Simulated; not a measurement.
# LuB2Ir3, r2SCAN0: a self-consistent calculation at fixed positions

Program: an electronic-structure code (development build), plane waves with its own PAW datasets. The cell is a known structure type with other elements put in, at an estimated volume. It was generated, and needn't be a real material.

## Input

Lengths are in Å, energies in eV and positions fractional. Keys for the starting density, mixing and convergence are left out.

```yaml
crystal:
  lattice:
    - [5.238797, 0.0, 0.0]
    - [-2.619399, 4.536932, 0.0]
    - [0.0, 0.0, 3.206241]
  atoms:
    - { symbol: Lu, position: [0.0, 0.0, 0.0] }
    - { symbol: B, position: [0.3333, 0.6667, 0.0] }
    - { symbol: B, position: [0.6666, 0.3333, 0.0] }
    - { symbol: Ir, position: [0.5, 0.0, 0.5] }
    - { symbol: Ir, position: [0.5, 0.5, 0.5] }
    - { symbol: Ir, position: [0.0, 0.5, 0.5] }
kpoints:
  mp_grid: { grid: [2, 2, 3], shift: [0, 0, 0] }
magnetization:
  spin_polarized: false
scf:
  occupations: { method: fermi_dirac, width: 0.1295 }
hamiltonian:
  pseudopotentials: { kind: paw }
  xc: r2scan0
basis:
  ecutwfc: 500
```

## Result

The hybrid ran on the mesh above. Its free energy and density were then corrected to a 4×4×6 mesh, by adding the change that an r2SCAN run showed between the two meshes.

- Free energy: -50891.5830 eV per cell, -8481.9305 eV per atom (its zero depends on the PAW datasets)
- Valence electrons: 82
- k-points at the start of the run: 6
- Spin: not polarised

Electrons near each atom are the smooth valence density's integral over a sphere (radii in Å: Lu 1.40, B 1.15, Ir 1.40). The spheres may overlap, only waves up to 11 Å⁻¹ are summed, and the values aren't ionic charges.

| Atom | Electrons |
|---|---|
| Lu 1 | 22.91 |
| B 2 | 3.21 |
| B 3 | 3.21 |
| Ir 4 | 16.59 |
| Ir 5 | 16.59 |
| Ir 6 | 16.59 |

Long-wave Fourier components of the smooth valence density, as the integral over the cell of the density times exp(-iG·r), in electrons:

| h k l | d, Å | Re | Im |
|---|---|---|---|
| 0 1 0 | 4.537 | 5.33 | 0.00 |
| 1 0 0 | 4.537 | 5.28 | 0.00 |
| 1 -1 0 | 4.537 | 5.28 | 0.00 |
| 0 0 1 | 3.206 | -11.1 | 0.00 |
| 1 1 0 | 2.619 | 9.03 | 0.00 |
| 1 -2 0 | 2.619 | 9.03 | 0.00 |
| 2 -1 0 | 2.619 | 9.01 | 0.00 |
| 0 1 1 | 2.618 | 23.3 | 0.00 |
| 0 1 -1 | 2.618 | 23.3 | 0.00 |
| 1 0 1 | 2.618 | 23.2 | 0.00 |
| 1 0 -1 | 2.618 | 23.2 | 0.00 |
| 1 -1 1 | 2.618 | 23.2 | 0.00 |
| 1 -1 -1 | 2.618 | 23.2 | 0.00 |
| 0 2 0 | 2.268 | 34.3 | 0.00 |

This state isn't known to be the ground state.
